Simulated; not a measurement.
# Cd2Pb4, a composed functional: a self-consistent calculation at fixed positions

Program: an electronic-structure code (development build), plane waves with its own PAW datasets. The cell is a known structure type with other elements put in, at an estimated volume. It was generated, and needn't be a real material.

## Input

Lengths are in Å, energies in eV and positions fractional. Keys for the starting density, mixing and convergence are left out.

```yaml
crystal:
  lattice:
    - [0.0, 0.0, 5.812325]
    - [3.764005, -3.764005, 2.906162]
    - [3.764005, 3.764005, -2.906162]
  atoms:
    - { symbol: Cd, position: [0.25, 0.0, 0.0] }
    - { symbol: Cd, position: [0.75, 0.0, 0.0] }
    - { symbol: Pb, position: [0.667, 0.5, 0.834] }
    - { symbol: Pb, position: [0.167, 0.166, 0.5] }
    - { symbol: Pb, position: [0.333, 0.5, 0.166] }
    - { symbol: Pb, position: [0.833, 0.834, 0.5] }
kpoints:
  mp_grid: { grid: [4, 4, 4], shift: [0.0, 0.0, 0.0] }
magnetization:
  spin_polarized: false
scf:
  occupations: { method: cold, width: 0.0538 }
  lower_state_search: "off"
hamiltonian:
  pseudopotentials: { kind: paw }
  xc: { exchange: { b88: 0.61, rpbe: 0.39 }, correlation: lda }
basis:
  ecutwfc: 420
```

## Result

- Free energy: -64790.4913 eV per cell, -10798.4152 eV per atom (its zero depends on the PAW datasets)
- Energy extrapolated to zero smearing: -64790.4908 eV per cell
- Valence electrons: 96
- k-points at the start of the run: 13
- Spin: not polarised

Electrons near each atom are the smooth valence density's integral over a sphere (radii in Å: Cd 1.40, Pb 1.40). The spheres may overlap, only waves up to 11 Å⁻¹ are summed, and the values aren't ionic charges.

| Atom | Electrons |
|---|---|
| Cd 1 | 18.84 |
| Cd 2 | 18.84 |
| Pb 3 | 12.03 |
| Pb 4 | 12.03 |
| Pb 5 | 12.03 |
| Pb 6 | 12.03 |

Long-wave Fourier components of the smooth valence density, as its integral over the cell times exp(-iG·r), in electrons:

| h k l | d, Å | Re | Im |
|---|---|---|---|
| 0 1 0 | 5.323 | 23.6 | 0.00 |
| 0 0 1 | 5.323 | 23.6 | 0.00 |
| 0 1 1 | 3.764 | 12.2 | 0.00 |
| 0 1 -1 | 3.764 | 12.2 | 0.00 |
| 1 2 0 | 2.913 | -21.7 | 0.00 |
| 1 2 -1 | 2.913 | 21.7 | 0.00 |
| 1 0 1 | 2.913 | -21.7 | 0.00 |
| 1 0 -2 | 2.913 | 21.7 | 0.00 |
| 1 1 1 | 2.913 | 21.7 | 0.00 |
| 1 1 -2 | 2.913 | -21.7 | 0.00 |
| 1 -1 0 | 2.913 | 21.7 | 0.00 |
| 1 -1 -1 | 2.913 | -21.7 | 0.00 |
| 2 1 -1 | 2.906 | 2.61 | 0.00 |
| 0 2 0 | 2.662 | 31.3 | 0.00 |

This state isn't known to be the ground state.
